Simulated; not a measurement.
# C3ONSnPH10, r2SCAN: a self-consistent calculation at fixed positions

Program: an electronic-structure code (development build), plane waves with its own PAW datasets. The system is an isolated atom, molecule or cluster in a periodic box.

## Input

Lengths are in Å, energies in eV and positions fractional. Keys for the starting density, mixing and convergence are left out.

```yaml
crystal:
  lattice:
    - [14.836104, 0.0, 0.0]
    - [0.0, 15.515993, 0.0]
    - [0.0, 0.0, 14.320597]
  atoms:
    - { symbol: C, position: [0.636180137, 0.644655052, 0.482674568] }
    - { symbol: O, position: [0.571776037, 0.642580208, 0.412863265] }
    - { symbol: "N", position: [0.568036856, 0.558337825, 0.390048112] }
    - { symbol: C, position: [0.500603934, 0.521029655, 0.460248175] }
    - { symbol: Sn, position: [0.435087669, 0.417576212, 0.424360842] }
    - { symbol: C, position: [0.346333361, 0.354595395, 0.515241581] }
    - { symbol: P, position: [0.412089799, 0.291122275, 0.606868575] }
    - { symbol: H, position: [0.615126495, 0.609607089, 0.545513576] }
    - { symbol: H, position: [0.648078591, 0.711144607, 0.512632522] }
    - { symbol: H, position: [0.697907348, 0.618074882, 0.460623262] }
    - { symbol: H, position: [0.613501915, 0.523367632, 0.393142299] }
    - { symbol: H, position: [0.487001026, 0.547529453, 0.52622824] }
    - { symbol: H, position: [0.444888897, 0.373429125, 0.312967264] }
    - { symbol: H, position: [0.302092652, 0.31268232, 0.491118145] }
    - { symbol: H, position: [0.306481108, 0.403526209, 0.56455406] }
    - { symbol: H, position: [0.347494696, 0.288855393, 0.687032736] }
    - { symbol: H, position: [0.464949252, 0.3675313, 0.637177863] }
kpoints:
  mp_grid: { grid: [1, 1, 1], shift: [0.0, 0.0, 0.0] }
magnetization:
  spin_polarized: false
scf:
  occupations: { method: fermi_dirac }
  lower_state_search: "off"
hamiltonian:
  pseudopotentials: { kind: paw }
  xc: r2scan
basis:
  ecutwfc: 500
```

## Result

- Free energy: -8657.9904 eV per cell, -509.2936 eV per atom (its zero depends on the PAW datasets)
- Energy extrapolated to zero smearing: -8657.9904 eV per cell
- Valence electrons: 52
- k-points at the start of the run: 1
- Spin: not polarised

Electrons near each atom are the smooth valence density's integral over a sphere (radii in Å: C 1.06, O 0.95, N 1.02, Sn 1.40, P 1.39, H 0.66). The spheres may overlap, only waves up to 11 Å⁻¹ are summed, and the values aren't ionic charges.

| Atom | Electrons |
|---|---|
| C 1 | 4.89 |
| O 2 | 6.07 |
| N 3 | 5.74 |
| C 4 | 4.22 |
| Sn 5 | 12.66 |
| C 6 | 4.33 |
| P 7 | 4.90 |
| H 8 | 0.89 |
| H 9 | 0.84 |
| H 10 | 0.94 |
| H 11 | 1.30 |
| H 12 | 0.92 |
| H 13 | 0.63 |
| H 14 | 1.02 |
| H 15 | 0.76 |
| H 16 | 0.70 |
| H 17 | 0.70 |

Long-wave Fourier components of the smooth valence density, as its integral over the cell times exp(-iG·r), in electrons:

| h k l | d, Å | Re | Im |
|---|---|---|---|
| 0 1 0 | 15.516 | -36.4 | -5.63 |
| 1 0 0 | 14.836 | -41.7 | -3.84 |
| 0 0 1 | 14.321 | -44.0 | -9.82 |
| 1 1 0 | 10.723 | 13.4 | 5.76 |
| 1 -1 0 | 10.723 | 46.7 | -2.44 |
| 0 1 1 | 10.524 | 36.2 | 13.9 |
| 0 1 -1 | 10.524 | 26.1 | -6.82 |
| 1 0 1 | 10.304 | 38.5 | 12.1 |
| 1 0 -1 | 10.304 | 31.4 | -6.64 |
| 1 1 1 | 8.583 | -16.3 | -12.8 |
| 1 1 -1 | 8.583 | -6.19 | 5.01 |
| 1 -1 1 | 8.583 | -37.5 | -8.94 |
| 1 -1 -1 | 8.583 | -42.0 | 11.1 |
| 0 2 0 | 7.758 | 6.45 | 3.98 |

This state isn't known to be the ground state.
